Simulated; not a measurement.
# F12, a composed functional: a self-consistent calculation at fixed positions

Program: an electronic-structure code (development build), plane waves with its own PAW datasets. The cell is a known structure type with other elements put in, then strained and with its atoms displaced. It was generated, and needn't be a real material.

## Input

Lengths are in Å, energies in eV and positions fractional. Keys for the starting density, mixing and convergence are left out.

```yaml
crystal:
  lattice:
    - [2.688927, 4.593039, -0.032931]
    - [-2.627979, 4.55785, 0.108707]
    - [-0.157419, 0.048624, 6.140516]
  atoms:
    - { symbol: F, position: [0.334248, 0.318538, 0.989102] }
    - { symbol: F, position: [0.673597, 0.65703, 0.489017] }
    - { symbol: F, position: [0.344099, 0.333269, 0.506301] }
    - { symbol: F, position: [0.660503, 0.677741, 0.999772] }
    - { symbol: F, position: [0.16642, 0.156731, 0.248319] }
    - { symbol: F, position: [0.821987, 0.336693, 0.746729] }
    - { symbol: F, position: [0.666279, 0.156385, 0.249072] }
    - { symbol: F, position: [0.83454, 0.834849, 0.748061] }
    - { symbol: F, position: [0.169295, 0.652572, 0.246043] }
    - { symbol: F, position: [0.344749, 0.813495, 0.757319] }
    - { symbol: F, position: [0.327704, 0.337176, 0.248035] }
    - { symbol: F, position: [0.672072, 0.660668, 0.746912] }
kpoints:
  mp_grid: { grid: [4, 4, 3], shift: [0.0, 0.5, 0.0] }
magnetization:
  spin_polarized: false
scf:
  occupations: { method: fermi_dirac }
  lower_state_search: "off"
hamiltonian:
  pseudopotentials: { kind: paw }
  xc:
    exchange: { pbe: { weight: 1.0, kappa: 0.524, mu: 0.1516 } }
    correlation: lyp
basis:
  ecutwfc: 420
```

## Result

- Free energy: -9571.6955 eV per cell, -797.6413 eV per atom (its zero depends on the PAW datasets)
- Energy extrapolated to zero smearing: -9571.6088 eV per cell
- Valence electrons: 84
- k-points at the start of the run: 24
- Spin: not polarised

Electrons near each atom are the smooth valence density's integral over a sphere (radii in Å: F 0.96). The spheres may overlap, only waves up to 11 Å⁻¹ are summed, and the values aren't ionic charges.

| Atom | Electrons |
|---|---|
| F 1 | 6.50 |
| F 2 | 6.51 |
| F 3 | 6.51 |
| F 4 | 6.53 |
| F 5 | 6.47 |
| F 6 | 6.52 |
| F 7 | 6.47 |
| F 8 | 6.49 |
| F 9 | 6.56 |
| F 10 | 6.50 |
| F 11 | 6.75 |
| F 12 | 6.78 |

Long-wave Fourier components of the smooth valence density, as its integral over the cell times exp(-iG·r), in electrons:

| h k l | d, Å | Re | Im |
|---|---|---|---|
| 0 0 1 | 6.133 | 0.30 | 0.23 |
| 1 0 0 | 4.621 | -13.0 | 0.63 |
| 1 1 0 | 4.575 | -12.1 | 0.50 |
| 0 1 0 | 4.566 | -12.3 | 0.14 |
| 0 1 1 | 3.760 | -17.5 | -0.74 |
| 1 0 -1 | 3.759 | 18.9 | -0.38 |
| 1 1 1 | 3.697 | 17.4 | 0.65 |
| 1 1 -1 | 3.638 | -18.9 | -1.16 |
| 1 0 1 | 3.627 | -19.1 | -1.81 |
| 0 1 -1 | 3.572 | 19.6 | 1.34 |
| 0 0 2 | 3.067 | -19.8 | 0.46 |
| 2 1 0 | 2.661 | 18.6 | 0.12 |
| 1 -1 0 | 2.656 | 18.7 | 0.20 |
| 1 2 0 | 2.629 | 18.4 | 0.63 |

This state isn't known to be the ground state.
